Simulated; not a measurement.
# Cu6P4, a composed functional: a self-consistent calculation at fixed positions

Program: an electronic-structure code (development build), plane waves with its own PAW datasets. The cell is a known structure type with other elements put in, at an estimated volume. It was generated, and needn't be a real material.

## Input

Lengths are in Å, energies in eV and positions fractional. Keys for the starting density, mixing and convergence are left out.

```yaml
crystal:
  lattice:
    - [5.546129, 0.0, 0.0]
    - [0.0, 5.546129, 0.0]
    - [0.0, 0.0, 5.546129]
  atoms:
    - { symbol: Cu, position: [0.0, 0.5, 0.5] }
    - { symbol: Cu, position: [0.0, 0.5, 0.0] }
    - { symbol: Cu, position: [0.5, 0.0, 0.5] }
    - { symbol: Cu, position: [0.0, 0.0, 0.5] }
    - { symbol: Cu, position: [0.5, 0.0, 0.0] }
    - { symbol: Cu, position: [0.5, 0.5, 0.0] }
    - { symbol: P, position: [0.25, 0.25, 0.25] }
    - { symbol: P, position: [0.25, 0.75, 0.75] }
    - { symbol: P, position: [0.75, 0.75, 0.25] }
    - { symbol: P, position: [0.75, 0.25, 0.75] }
kpoints:
  mp_grid: { grid: [2, 2, 2], shift: [0, 0, 0] }
magnetization:
  spin_polarized: false
scf:
  occupations: { method: methfessel_paxton, width: 0.157 }
hamiltonian:
  pseudopotentials: { kind: paw }
  xc:
    exchange: pbe
    correlation: pbe
    exx: { coeff: 0.137, omega: 0.229 }
basis:
  ecutwfc: 420
```

## Result

The hybrid ran on the mesh above. Its free energy and density were then corrected to a 3×3×3 mesh, by adding the change that a PBE run showed between the two meshes.

- Free energy: -42769.5256 eV per cell, -4276.9526 eV per atom (its zero depends on the PAW datasets)
- Valence electrons: 134
- k-points at the start of the run: 4
- Spin: not polarised

Electrons near each atom are the smooth valence density's integral over a sphere (radii in Å: Cu 1.40, P 1.39). The spheres may overlap, only waves up to 11 Å⁻¹ are summed, and the values aren't ionic charges.

| Atom | Electrons |
|---|---|
| Cu 1 | 18.61 |
| Cu 2 | 18.61 |
| Cu 3 | 18.61 |
| Cu 4 | 18.61 |
| Cu 5 | 18.61 |
| Cu 6 | 18.61 |
| P 7 | 4.50 |
| P 8 | 4.50 |
| P 9 | 4.50 |
| P 10 | 4.50 |

Long-wave Fourier components of the smooth valence density, as its integral over the cell times exp(-iG·r), in electrons:

| h k l | d, Å | Re | Im |
|---|---|---|---|
| 0 1 1 | 3.922 | -32.0 | 0.00 |
| 0 1 -1 | 3.922 | -32.0 | 0.00 |
| 1 0 1 | 3.922 | -32.0 | 0.00 |
| 1 0 -1 | 3.922 | -32.0 | 0.00 |
| 1 1 0 | 3.922 | -32.0 | 0.00 |
| 1 -1 0 | 3.922 | -32.0 | 0.00 |
| 1 1 1 | 3.202 | 0.00 | 7.84 |
| 1 1 -1 | 3.202 | 0.00 | -7.84 |
| 1 -1 1 | 3.202 | 0.00 | -7.84 |
| 1 -1 -1 | 3.202 | 0.00 | 7.84 |
| 0 0 2 | 2.773 | 78.4 | 0.00 |
| 0 2 0 | 2.773 | 78.4 | 0.00 |
| 2 0 0 | 2.773 | 78.4 | 0.00 |
| 1 1 2 | 2.264 | -24.8 | 0.00 |

This state isn't known to be the ground state.
